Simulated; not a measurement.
# O8C3K, r2SCAN: a self-consistent calculation at fixed positions

Program: an electronic-structure code (development build), plane waves with its own PAW datasets. The cell is a known structure type with other elements put in, then strained and with its atoms displaced. It was generated, and needn't be a real material.

## Input

Lengths are in Å, energies in eV and positions fractional. Keys for the starting density, mixing and convergence are left out.

```yaml
crystal:
  lattice:
    - [4.012986, 2.550436, -0.001444]
    - [4.01592, -2.555049, 0.002567]
    - [0.825781, 0.005094, -7.097202]
  atoms:
    - { symbol: O, position: [0.266879, 0.23221, 0.415278] }
    - { symbol: O, position: [0.788564, 0.789621, 0.557655] }
    - { symbol: O, position: [0.275387, 0.792742, 0.709099] }
    - { symbol: O, position: [0.211143, 0.767041, 0.316166] }
    - { symbol: O, position: [0.728316, 0.215417, 0.325276] }
    - { symbol: O, position: [0.800781, 0.282802, 0.68195] }
    - { symbol: C, position: [0.031528, 0.976738, 0.522081] }
    - { symbol: C, position: [0.651884, 0.681888, 0.695954] }
    - { symbol: C, position: [0.381861, 0.367793, 0.284399] }
    - { symbol: K, position: [0.005944, 0.979684, 0.999527] }
    - { symbol: O, position: [0.697926, 0.654103, 0.892256] }
    - { symbol: O, position: [0.294892, 0.351851, 0.109627] }
kpoints:
  mp_grid: { grid: [4, 4, 3], shift: [0.0, 0.0, 0.5] }
magnetization:
  spin_polarized: false
scf:
  occupations: { method: fermi_dirac }
  lower_state_search: "off"
hamiltonian:
  pseudopotentials: { kind: paw }
  xc: r2scan
basis:
  ecutwfc: 500
```

## Result

- Free energy: -6823.5158 eV per cell, -568.6263 eV per atom (its zero depends on the PAW datasets)
- Energy extrapolated to zero smearing: -6823.3468 eV per cell
- Valence electrons: 69
- k-points at the start of the run: 26
- Spin: not polarised

Electrons near each atom are the smooth valence density's integral over a sphere (radii in Å: O 0.95, C 1.06, K 1.40). The spheres may overlap, only waves up to 11 Å⁻¹ are summed, and the values aren't ionic charges.

| Atom | Electrons |
|---|---|
| O 1 | 5.78 |
| O 2 | 5.87 |
| O 3 | 5.53 |
| O 4 | 5.43 |
| O 5 | 5.50 |
| O 6 | 5.41 |
| C 7 | 3.18 |
| C 8 | 4.64 |
| C 9 | 5.01 |
| K 10 | 7.93 |
| O 11 | 5.62 |
| O 12 | 5.68 |

Long-wave Fourier components of the smooth valence density, as its integral over the cell times exp(-iG·r), in electrons:

| h k l | d, Å | Re | Im |
|---|---|---|---|
| 0 0 1 | 7.097 | -7.38 | -0.14 |
| 0 1 0 | 4.303 | 3.92 | 1.69 |
| 1 0 0 | 4.297 | 4.52 | -0.69 |
| 1 1 0 | 3.988 | 10.4 | 0.94 |
| 1 0 1 | 3.784 | -12.0 | 0.14 |
| 0 1 1 | 3.783 | -15.5 | 1.10 |
| 1 1 1 | 3.662 | 15.4 | -0.94 |
| 0 1 -1 | 3.584 | 10.4 | 0.77 |
| 1 0 -1 | 3.577 | 13.6 | -2.76 |
| 0 0 2 | 3.549 | -1.33 | 1.39 |
| 1 1 -1 | 3.317 | -12.9 | -0.73 |
| 1 0 2 | 2.826 | 8.13 | -0.05 |
| 0 1 2 | 2.823 | 7.10 | 1.20 |
| 1 1 2 | 2.817 | -7.30 | 3.51 |

This state isn't known to be the ground state.
